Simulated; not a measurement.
# PtGa, a composed functional: a self-consistent calculation at fixed positions

Program: an electronic-structure code (development build), plane waves with its own PAW datasets. The system is an isolated atom, molecule or cluster in a periodic box.

## Input

Lengths are in Å, energies in eV and positions fractional. Keys for the starting density, mixing and convergence are left out.

```yaml
crystal:
  lattice:
    - [11.31232, 0.0, 0.0]
    - [0.0, 10.684034, 0.0]
    - [0.0, 0.0, 12.78061]
  atoms:
    - { symbol: Pt, position: [0.269588, 0.899882, 0.859759] }
    - { symbol: Ga, position: [0.182922, 0.071706, 0.728757] }
kpoints:
  mp_grid: { grid: [1, 1, 1], shift: [0.0, 0.0, 0.0] }
magnetization:
  spin_polarized: false
scf:
  occupations: { method: fermi_dirac }
  lower_state_search: "off"
hamiltonian:
  pseudopotentials: { kind: paw }
  xc: { exchange: { slater: 0.78, rpw86: 0.22 }, correlation: pbe }
basis:
  ecutwfc: 420
```

## Result

- Free energy: -15948.1175 eV per cell, -7974.0588 eV per atom (its zero depends on the PAW datasets)
- Energy extrapolated to zero smearing: -15947.9827 eV per cell
- Valence electrons: 31
- k-points at the start of the run: 1
- Spin: not polarised

Electrons near each atom are the smooth valence density's integral over a sphere (radii in Å: Pt 1.40, Ga 1.40). The spheres may overlap, only waves up to 11 Å⁻¹ are summed, and the values aren't ionic charges.

| Atom | Electrons |
|---|---|
| Pt 1 | 16.61 |
| Ga 2 | 11.55 |

Long-wave Fourier components of the smooth valence density, as its integral over the cell times exp(-iG·r), in electrons:

| h k l | d, Å | Re | Im |
|---|---|---|---|
| 0 0 1 | 12.781 | 9.55 | 26.0 |
| 1 0 0 | 11.312 | 2.94 | -28.6 |
| 0 1 0 | 10.684 | 25.2 | 4.85 |
| 1 0 1 | 8.471 | 21.9 | -5.92 |
| 1 0 -1 | 8.471 | -25.9 | -12.5 |
| 0 1 1 | 8.197 | 4.79 | 28.3 |
| 0 1 -1 | 8.197 | 9.74 | -14.3 |
| 1 1 0 | 7.767 | 7.73 | -26.6 |
| 1 -1 0 | 7.767 | -2.25 | -19.9 |
| 1 1 1 | 6.638 | 27.6 | -1.72 |
| 1 1 -1 | 6.638 | -17.5 | -13.2 |
| 1 -1 1 | 6.638 | 8.42 | -6.31 |
| 1 -1 -1 | 6.638 | -24.8 | -6.91 |
| 0 0 2 | 6.390 | -14.3 | 12.7 |

This state isn't known to be the ground state.
